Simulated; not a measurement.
# PtF6Zn, PBEsol: a self-consistent calculation at fixed positions

Program: an electronic-structure code (development build), plane waves with its own PAW datasets. The cell is disordered. It was generated, and needn't be a real material.

## Input

Lengths are in Å, energies in eV and positions fractional. Keys for the starting density, mixing and convergence are left out.

```yaml
crystal:
  lattice:
    - [4.97782, -0.392, 0.677729]
    - [0.943013, 4.533323, -0.451943]
    - [0.290949, -0.041313, 4.741041]
  atoms:
    - { symbol: Pt, position: [0.078319, 0.106385, 0.449694] }
    - { symbol: F, position: [0.955849, 0.914477, 0.958803] }
    - { symbol: F, position: [0.658572, 0.263396, 0.199419] }
    - { symbol: F, position: [0.487914, 0.681924, 0.298832] }
    - { symbol: F, position: [0.053631, 0.47947, 0.911173] }
    - { symbol: F, position: [0.854576, 0.627407, 0.400114] }
    - { symbol: F, position: [0.431187, 0.426979, 0.619934] }
    - { symbol: Zn, position: [0.48637, 0.925958, 0.845717] }
kpoints:
  mp_grid: { grid: [4, 4, 4], shift: [0.0, 0.0, 0.0] }
magnetization:
  spin_polarized: false
scf:
  occupations: { method: gaussian, width: 0.0573 }
  lower_state_search: "off"
hamiltonian:
  pseudopotentials: { kind: paw }
  xc: pbesol
basis:
  ecutwfc: 420
```

## Result

- Free energy: -20449.6719 eV per cell, -2556.2090 eV per atom (its zero depends on the PAW datasets)
- Energy extrapolated to zero smearing: -20449.6590 eV per cell
- Valence electrons: 72
- k-points at the start of the run: 36
- Spin: not polarised

Electrons near each atom are the smooth valence density's integral over a sphere (radii in Å: Pt 1.40, F 0.96, Zn 1.40). The spheres may overlap, only waves up to 11 Å⁻¹ are summed, and the values aren't ionic charges.

| Atom | Electrons |
|---|---|
| Pt 1 | 16.17 |
| F 2 | 6.47 |
| F 3 | 6.45 |
| F 4 | 6.46 |
| F 5 | 6.42 |
| F 6 | 6.46 |
| F 7 | 6.48 |
| Zn 8 | 10.42 |

Long-wave Fourier components of the smooth valence density, as the integral over the cell of the density times exp(-iG·r), in electrons:

| h k l | d, Å | Re | Im |
|---|---|---|---|
| 1 0 0 | 4.898 | 3.24 | -0.84 |
| 0 0 1 | 4.626 | -6.03 | -2.72 |
| 0 1 0 | 4.591 | 5.81 | -0.74 |
| 1 0 1 | 3.778 | 4.37 | 1.24 |
| 1 1 0 | 3.596 | 1.35 | -8.99 |
| 0 1 -1 | 3.470 | 5.17 | 3.29 |
| 1 -1 0 | 3.148 | 7.30 | 2.31 |
| 0 1 1 | 3.082 | 1.08 | 9.27 |
| 1 0 -1 | 3.061 | -10.4 | 7.29 |
| 1 1 1 | 2.926 | -12.5 | 0.73 |
| 1 -1 1 | 2.909 | -23.5 | -2.60 |
| 1 1 -1 | 2.760 | -0.06 | 20.3 |
| 2 0 0 | 2.449 | 24.3 | -1.78 |
| 2 0 1 | 2.379 | -2.09 | 7.13 |

This state isn't known to be the ground state.
